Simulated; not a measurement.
# O4I2Bi2Ba2, a composed functional: a self-consistent calculation at fixed positions

Program: an electronic-structure code (development build), plane waves with its own PAW datasets. The cell is strained, with displaced atoms. It was generated, and needn't be a real material.

## Input

Lengths are in Å, energies in eV and positions fractional. Keys for the starting density, mixing and convergence are left out.

```yaml
crystal:
  lattice:
    - [5.988186, -0.061647, 0.027003]
    - [3.065544, -7.122515, 0.083161]
    - [-0.025985, 0.057836, -5.977056]
  atoms:
    - { symbol: O, position: [0.242639, 0.989849, 0.975337] }
    - { symbol: O, position: [0.743093, 0.994791, 0.516509] }
    - { symbol: O, position: [0.750201, 0.991844, 0.995185] }
    - { symbol: O, position: [0.268926, 0.986544, 0.513997] }
    - { symbol: I, position: [0.750636, 0.501794, 0.745581] }
    - { symbol: I, position: [0.240178, 0.499271, 0.252503] }
    - { symbol: Bi, position: [0.090009, 0.849397, 0.750997] }
    - { symbol: Bi, position: [0.93312, 0.141433, 0.264731] }
    - { symbol: Ba, position: [0.394546, 0.224362, 0.734749] }
    - { symbol: Ba, position: [0.600972, 0.799438, 0.251969] }
kpoints:
  mp_grid: { grid: [4, 3, 3], shift: [0.0, 0.0, 0.0] }
magnetization:
  spin_polarized: false
scf:
  occupations: { method: fermi_dirac }
  lower_state_search: "off"
hamiltonian:
  pseudopotentials: { kind: paw }
  xc:
    exchange: { pbe: { weight: 1.0, kappa: 1.155, mu: 0.1669 } }
    correlation: pbe
basis:
  ecutwfc: 420
```

## Result

- Free energy: -53618.0326 eV per cell, -5361.8033 eV per atom (its zero depends on the PAW datasets)
- Energy extrapolated to zero smearing: -53618.0326 eV per cell
- Valence electrons: 108
- k-points at the start of the run: 19
- Spin: not polarised

Electrons near each atom are the smooth valence density's integral over a sphere (radii in Å: O 0.95, I 1.40, Bi 1.40, Ba 1.40). The spheres may overlap, only waves up to 11 Å⁻¹ are summed, and the values aren't ionic charges.

| Atom | Electrons |
|---|---|
| O 1 | 5.60 |
| O 2 | 5.57 |
| O 3 | 5.54 |
| O 4 | 5.59 |
| I 5 | 15.13 |
| I 6 | 15.13 |
| Bi 7 | 12.70 |
| Bi 8 | 12.52 |
| Ba 9 | 7.41 |
| Ba 10 | 7.44 |

Long-wave Fourier components of the smooth valence density, as the integral over the cell of the density times exp(-iG·r), in electrons:

| h k l | d, Å | Re | Im |
|---|---|---|---|
| 0 1 0 | 7.090 | 12.0 | 1.68 |
| 0 0 1 | 5.976 | -2.48 | 2.21 |
| 1 1 0 | 5.556 | 9.39 | -0.26 |
| 1 0 0 | 5.476 | 10.0 | -1.54 |
| 0 1 -1 | 4.614 | 5.74 | 0.62 |
| 0 1 1 | 4.526 | -5.96 | 1.98 |
| 1 1 -1 | 4.101 | -10.1 | -1.13 |
| 1 0 -1 | 4.038 | 9.34 | 1.04 |
| 1 1 1 | 4.038 | 11.2 | 1.91 |
| 1 0 1 | 4.037 | -7.89 | -1.50 |
| 1 2 0 | 3.747 | 9.64 | -0.57 |
| 1 -1 0 | 3.674 | 5.19 | 0.17 |
| 0 2 0 | 3.545 | 30.0 | 3.10 |
| 1 2 -1 | 3.204 | 44.3 | -0.19 |

This state isn't known to be the ground state.
